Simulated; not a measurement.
# Co5Ta, LDA with spin-orbit coupling: a self-consistent calculation at fixed positions

Program: an electronic-structure code (development build), plane waves with its own PAW datasets. The cell is a known structure type with other elements put in, then strained and with its atoms displaced. It was generated, and needn't be a real material.

## Input

Lengths are in Å, energies in eV and positions fractional. Keys for the starting density, mixing and convergence are left out.

```yaml
crystal:
  lattice:
    - [4.645716, -0.097156, -0.000628]
    - [-2.406998, 4.072446, 0.012961]
    - [-0.000512, 0.011904, 3.738613]
  atoms:
    - { symbol: Co, position: [0.522762, 0.047075, 0.500825], spin: 3, spin_axis: [-0.34117, 0.81085, -0.47552] }
    - { symbol: Co, position: [0.486189, 0.496298, 0.473815], spin: 3, spin_axis: [0.54422, -0.67413, -0.49938] }
    - { symbol: Co, position: [0.979474, 0.484118, 0.509772], spin: 3, spin_axis: [0.83778, -0.48491, 0.25096] }
    - { symbol: Ta, position: [0.981664, 0.999863, 0.001865] }
    - { symbol: Co, position: [0.315774, 0.682432, 0.962218], spin: 3, spin_axis: [0.40768, -0.88294, 0.23284] }
    - { symbol: Co, position: [0.652622, 0.317201, 0.98131], spin: 3, spin_axis: [0.4265, -0.9044, -0.01287] }
kpoints:
  mp_grid: { grid: [5, 5, 5], shift: [0.0, 0.5, 0.5] }
magnetization:
  noncollinear: true
  spin_orbit: true
scf:
  occupations: { method: fermi_dirac }
hamiltonian:
  pseudopotentials: { kind: paw_fr }
  xc: lda
basis:
  ecutwfc: 420
```

## Result

- Free energy: -35018.5167 eV per cell, -5836.4195 eV per atom (its zero depends on the PAW datasets)
- Energy extrapolated to zero smearing: -35018.3603 eV per cell
- Valence electrons: 98
- k-points at the start of the run: 125
- Spin: spinor wavefunctions
- Total spin moment of the cell: about (1.0, -0.5, -0.1) μB

Electrons near each atom are the smooth valence density's integral over a sphere (radii in Å: Co 1.39, Ta 1.40). The spheres may overlap, only waves up to 11 Å⁻¹ are summed, and the values aren't ionic charges. The spin moments are the program's own, under a smooth weight round each atom that overlaps its neighbours', so an atom can show some of a neighbour's spin and they needn't add up to the total.

| Atom | Electrons | Spin moment (x, y, z), μB |
|---|---|---|
| Co 1 | 17.83 | 0.26, -0.13, -0.04 |
| Co 2 | 17.29 | 0.17, -0.09, -0.02 |
| Co 3 | 17.73 | 0.30, -0.15, -0.04 |
| Ta 4 | 11.02 | -0.04, 0.02, 0.01 |
| Co 5 | 17.39 | 0.27, -0.13, -0.03 |
| Co 6 | 17.70 | 0.11, -0.06, -0.01 |

Long-wave Fourier components of the smooth valence density, as its integral over the cell times exp(-iG·r), in electrons:

| h k l | d, Å | Re | Im |
|---|---|---|---|
| 1 -1 0 | 4.096 | -22.4 | -2.36 |
| 0 1 0 | 4.021 | -17.9 | -5.92 |
| 1 0 0 | 3.950 | -19.5 | 2.22 |
| 0 0 1 | 3.739 | -5.95 | 3.46 |
| 1 -1 -1 | 2.766 | 4.65 | 6.02 |
| 1 -1 1 | 2.757 | 3.17 | -4.96 |
| 0 1 1 | 2.747 | 7.15 | 4.23 |
| 0 1 -1 | 2.729 | 9.59 | 5.26 |
| 1 0 1 | 2.719 | 7.11 | -1.88 |
| 1 0 -1 | 2.711 | 4.75 | -3.09 |
| 1 -2 0 | 2.365 | 15.9 | -3.38 |
| 2 -1 0 | 2.321 | 14.7 | 1.98 |
| 1 1 0 | 2.281 | 15.9 | 5.91 |
| 2 -2 0 | 2.048 | 26.4 | 4.41 |

This state isn't known to be the ground state.
